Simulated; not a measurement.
# VBe17O18, r2SCAN +U: a self-consistent calculation at fixed positions

Program: an electronic-structure code (development build), plane waves with its own PAW datasets. The cell is a crystal's, with a point defect. It was generated, and needn't be a real material.

## Input

Lengths are in Å, energies in eV and positions fractional. Keys for the starting density, mixing and convergence are left out.

```yaml
crystal:
  lattice:
    - [8.14115499, 0.0, 0.0]
    - [-4.0705775, 7.05044704, 0.0]
    - [0.0, 0.0, 4.3826551]
  atoms:
    - { symbol: V, position: [0.111111111, 0.888888889, 0.0], spin: 1.0 }
    - { symbol: Be, position: [0.111111111, 0.222222222, 0.0] }
    - { symbol: Be, position: [0.111111111, 0.555555556, 0.0] }
    - { symbol: Be, position: [0.444444444, 0.888888889, 0.0] }
    - { symbol: Be, position: [0.444444444, 0.222222222, 0.0] }
    - { symbol: Be, position: [0.444444444, 0.555555556, 0.0] }
    - { symbol: Be, position: [0.777777778, 0.888888889, 0.0] }
    - { symbol: Be, position: [0.777777778, 0.222222222, 0.0] }
    - { symbol: Be, position: [0.777777778, 0.555555556, 0.0] }
    - { symbol: Be, position: [0.222222222, 0.777777778, 0.5] }
    - { symbol: Be, position: [0.222222222, 0.111111111, 0.5] }
    - { symbol: Be, position: [0.222222222, 0.444444444, 0.5] }
    - { symbol: Be, position: [0.555555556, 0.777777778, 0.5] }
    - { symbol: Be, position: [0.555555556, 0.111111111, 0.5] }
    - { symbol: Be, position: [0.555555556, 0.444444444, 0.5] }
    - { symbol: Be, position: [0.888888889, 0.777777778, 0.5] }
    - { symbol: Be, position: [0.888888889, 0.111111111, 0.5] }
    - { symbol: Be, position: [0.888888889, 0.444444444, 0.5] }
    - { symbol: O, position: [0.111111111, 0.888888889, 0.401146936] }
    - { symbol: O, position: [0.111111111, 0.222222222, 0.379] }
    - { symbol: O, position: [0.111111111, 0.555555556, 0.379] }
    - { symbol: O, position: [0.444444444, 0.888888889, 0.379] }
    - { symbol: O, position: [0.444444444, 0.222222222, 0.379] }
    - { symbol: O, position: [0.444444444, 0.555555556, 0.379] }
    - { symbol: O, position: [0.777777778, 0.888888889, 0.379] }
    - { symbol: O, position: [0.777777778, 0.222222222, 0.379] }
    - { symbol: O, position: [0.777777778, 0.555555556, 0.379] }
    - { symbol: O, position: [0.228742294, 0.771257706, 0.871899642] }
    - { symbol: O, position: [0.228742294, 0.124151254, 0.871899642] }
    - { symbol: O, position: [0.222222222, 0.444444444, 0.879] }
    - { symbol: O, position: [0.555555556, 0.777777778, 0.879] }
    - { symbol: O, position: [0.555555556, 0.111111111, 0.879] }
    - { symbol: O, position: [0.555555556, 0.444444444, 0.879] }
    - { symbol: O, position: [0.875848746, 0.771257706, 0.871899642] }
    - { symbol: O, position: [0.888888889, 0.111111111, 0.879] }
    - { symbol: O, position: [0.888888889, 0.444444444, 0.879] }
kpoints:
  mp_grid: { grid: [3, 3, 4], shift: [0.0, 0.0, 0.5] }
magnetization:
  spin_polarized: true
scf:
  occupations: { method: fermi_dirac }
hamiltonian:
  pseudopotentials: { kind: paw }
  xc: r2scan
  hubbard:
    projectors: all-electron-ortho-atomic
    sites: [{ species: V, l: d, u_eff: 3.5 }]
basis:
  ecutwfc: 500
total_charge: 2
```

## Result

- Free energy: -14808.7653 eV per cell, -411.3546 eV per atom (its zero depends on the PAW datasets)
- Energy extrapolated to zero smearing: -14808.7642 eV per cell
- Valence electrons: 153
- k-points at the start of the run: 18 (the crystal's symmetry wasn't imposed)
- Spin: collinear
- Total spin moment of the cell: about 1.0 μB

Electrons near each atom are the smooth valence density's integral over a sphere (radii in Å: V 1.40, Be 1.31, O 0.95). The spheres may overlap, only waves up to 11 Å⁻¹ are summed, and the values aren't ionic charges. The spin moments are the program's own, from other spheres that don't overlap.

| Atom | Electrons | Spin moment, μB |
|---|---|---|
| V 1 | 14.31 | 0.75 |
| Be 2 | 4.38 | 0.00 |
| Be 3 | 4.38 | 0.00 |
| Be 4 | 4.37 | 0.00 |
| Be 5 | 4.38 | 0.00 |
| Be 6 | 4.28 | 0.00 |
| Be 7 | 4.37 | 0.00 |
| Be 8 | 4.24 | 0.00 |
| Be 9 | 4.38 | 0.00 |
| Be 10 | 4.49 | 0.00 |
| Be 11 | 4.48 | 0.00 |
| Be 12 | 4.26 | 0.00 |
| Be 13 | 4.26 | 0.00 |
| Be 14 | 4.28 | 0.00 |
| Be 15 | 4.26 | 0.00 |
| Be 16 | 4.49 | 0.00 |
| Be 17 | 4.28 | 0.00 |
| Be 18 | 4.28 | 0.00 |
| O 19 | 6.02 | 0.00 |
| O 20 | 5.94 | 0.00 |
| O 21 | 5.94 | 0.00 |
| O 22 | 5.94 | 0.00 |
| O 23 | 5.94 | 0.00 |
| O 24 | 5.94 | 0.00 |
| O 25 | 5.94 | 0.00 |
| O 26 | 5.94 | 0.00 |
| O 27 | 5.94 | 0.00 |
| O 28 | 6.00 | 0.00 |
| O 29 | 6.00 | -0.01 |
| O 30 | 5.94 | 0.00 |
| O 31 | 5.94 | 0.00 |
| O 32 | 5.94 | 0.00 |
| O 33 | 5.94 | 0.00 |
| O 34 | 6.00 | 0.00 |
| O 35 | 5.94 | 0.00 |
| O 36 | 5.94 | 0.00 |

Eigenvalues of the Hubbard occupation matrices (spin up; spin down):

- V 1 3d: 0.19 0.26 0.31 0.33 0.99; 0.12 0.15 0.26 0.27 0.28

Long-wave Fourier components of the smooth valence density, as its integral over the cell times exp(-iG·r), in electrons:

| h k l | d, Å | Re | Im |
|---|---|---|---|
| 1 -1 0 | 7.050 | 1.81 | -8.72 |
| 0 1 0 | 7.050 | 6.65 | 5.94 |
| 1 0 0 | 7.050 | 6.64 | -5.93 |
| 0 0 1 | 4.383 | 7.82 | 0.88 |
| 1 -2 0 | 4.071 | -3.81 | -6.59 |
| 2 -1 0 | 4.071 | -3.78 | -6.55 |
| 1 1 0 | 4.071 | 7.61 | 0.01 |
| 1 -1 1 | 3.722 | 1.59 | -6.83 |
| 1 -1 -1 | 3.722 | 1.13 | -7.36 |
| 0 1 1 | 3.722 | 5.15 | 4.81 |
| 0 1 -1 | 3.722 | 5.77 | 4.63 |
| 1 0 1 | 3.722 | 5.81 | -4.66 |
| 1 0 -1 | 3.722 | 5.12 | -4.79 |
| 2 -2 0 | 3.525 | -6.49 | -3.04 |

This state isn't known to be the ground state.
